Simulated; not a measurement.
# In4S4, r2SCAN: a self-consistent calculation at fixed positions

Program: an electronic-structure code (development build), plane waves with its own PAW datasets. The cell is strained, with displaced atoms. It was generated, and needn't be a real material.

## Input

Lengths are in Å, energies in eV and positions fractional. Keys for the starting density, mixing and convergence are left out.

```yaml
crystal:
  lattice:
    - [3.820031, 0.022508, -0.017062]
    - [0.062733, 10.866478, -0.03651]
    - [-0.075578, -0.013417, 3.871953]
  atoms:
    - { symbol: In, position: [0.007984, 0.123372, 0.973783] }
    - { symbol: In, position: [0.502766, 0.612727, 0.485795] }
    - { symbol: In, position: [0.873893, 0.884983, 0.06046] }
    - { symbol: In, position: [0.520971, 0.389935, 0.426079] }
    - { symbol: S, position: [0.093332, 0.365651, 0.008733] }
    - { symbol: S, position: [0.451796, 0.86718, 0.501682] }
    - { symbol: S, position: [0.928744, 0.636643, 0.970372] }
    - { symbol: S, position: [0.507167, 0.11878, 0.47593] }
kpoints:
  mp_grid: { grid: [5, 2, 5], shift: [0.5, 0.5, 0.0] }
magnetization:
  spin_polarized: false
scf:
  occupations: { method: fermi_dirac }
  lower_state_search: "off"
hamiltonian:
  pseudopotentials: { kind: paw }
  xc: r2scan
basis:
  ecutwfc: 500
```

## Result

- Free energy: -26073.0529 eV per cell, -3259.1316 eV per atom (its zero depends on the PAW datasets)
- Energy extrapolated to zero smearing: -26073.0377 eV per cell
- Valence electrons: 76
- k-points at the start of the run: 25
- Spin: not polarised

Electrons near each atom are the smooth valence density's integral over a sphere (radii in Å: In 1.40, S 1.32). The spheres may overlap, only waves up to 11 Å⁻¹ are summed, and the values aren't ionic charges.

| Atom | Electrons |
|---|---|
| In 1 | 11.44 |
| In 2 | 11.58 |
| In 3 | 11.53 |
| In 4 | 11.66 |
| S 5 | 5.48 |
| S 6 | 5.43 |
| S 7 | 5.41 |
| S 8 | 5.36 |

Long-wave Fourier components of the smooth valence density, as the integral over the cell of the density times exp(-iG·r), in electrons:

| h k l | d, Å | Re | Im |
|---|---|---|---|
| 0 1 0 | 10.866 | -0.30 | 0.10 |
| 0 2 0 | 5.433 | 3.95 | -0.16 |
| 0 0 1 | 3.872 | 0.21 | -6.78 |
| 1 0 0 | 3.819 | -3.39 | 5.93 |
| 0 1 -1 | 3.655 | 15.4 | -3.12 |
| 0 1 1 | 3.639 | 15.7 | -0.02 |
| 0 3 0 | 3.622 | -1.27 | -0.15 |
| 1 1 0 | 3.616 | 9.94 | 0.98 |
| 1 -1 0 | 3.590 | 20.9 | 5.11 |
| 0 2 -1 | 3.163 | -9.31 | 1.54 |
| 0 2 1 | 3.143 | 5.03 | -0.86 |
| 1 2 0 | 3.141 | -5.37 | -1.21 |
| 1 -2 0 | 3.107 | 0.65 | 3.32 |
| 1 0 -1 | 2.752 | 30.9 | -0.05 |

This state isn't known to be the ground state.
